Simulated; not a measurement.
# VO2Li, PBE0: a self-consistent calculation at fixed positions

Program: an electronic-structure code (development build), plane waves with its own PAW datasets. The cell matches entry 1529719 of the Crystallography Open Database, at 0.964 times its volume per atom.

## Input

Lengths are in Å, energies in eV and positions fractional. Keys for the starting density, mixing and convergence are left out.

```yaml
crystal:
  lattice:
    - [1.40153956, 0.80918126, 4.86507561]
    - [-1.40153956, 0.80918126, 4.86507561]
    - [0.0, -1.61836252, 4.86507561]
  atoms:
    - { symbol: V, position: [0.5, 0.5, 0.5], spin: 2.0 }
    - { symbol: O, position: [0.2418, 0.2418, 0.2418] }
    - { symbol: O, position: [0.7582, 0.7582, 0.7582] }
    - { symbol: Li, position: [0.0, 0.0, 0.0] }
kpoints:
  mp_grid: { grid: [7, 7, 7], shift: [0, 0, 0] }
magnetization:
  spin_polarized: true
scf:
  occupations: { method: fermi_dirac }
hamiltonian:
  pseudopotentials: { kind: paw }
  xc: pbe0
basis:
  ecutwfc: 420
```

## Result

- Free energy: -4255.4747 eV per cell, -1063.8687 eV per atom (its zero depends on the PAW datasets)
- Energy extrapolated to zero smearing: -4255.4747 eV per cell
- Valence electrons: 28
- k-points at the start of the run: 44
- Spin: collinear
- Total spin moment of the cell: about 2.0 μB

Electrons near each atom are the smooth valence density's integral over a sphere (radii in Å: V 1.40, O 0.95, Li 1.40). The spheres may overlap, only waves up to 11 Å⁻¹ are summed, and the values aren't ionic charges. The spin moments are the program's own, from other spheres that don't overlap.

| Atom | Electrons | Spin moment, μB |
|---|---|---|
| V 1 | 13.47 | 1.48 |
| O 2 | 5.88 | 0.04 |
| O 3 | 5.88 | 0.04 |
| Li 4 | 3.48 | 0.00 |

Long-wave Fourier components of the smooth valence density, as its integral over the cell times exp(-iG·r), in electrons:

| h k l | d, Å | Re | Im |
|---|---|---|---|
| 1 1 1 | 4.865 | -9.92 | 0.00 |
| 2 2 2 | 2.433 | 1.42 | 0.00 |
| 1 0 0 | 2.395 | -4.81 | 0.00 |
| 0 1 0 | 2.395 | -4.81 | 0.00 |
| 0 0 1 | 2.395 | -4.81 | 0.00 |
| 1 0 1 | 2.303 | 1.01 | 0.00 |
| 0 1 1 | 2.303 | 1.01 | 0.00 |
| 1 1 0 | 2.303 | 1.01 | 0.00 |
| 2 1 1 | 2.021 | 13.4 | 0.00 |
| 1 1 2 | 2.021 | 13.4 | 0.00 |
| 1 2 1 | 2.021 | 13.4 | 0.00 |
| 2 1 2 | 1.867 | -2.48 | 0.00 |
| 1 2 2 | 1.867 | -2.48 | 0.00 |
| 2 2 1 | 1.867 | -2.48 | 0.00 |

This state isn't known to be the ground state. A hybrid can settle in a wrong state on a partly filled d or f shell, so these values are doubtful.
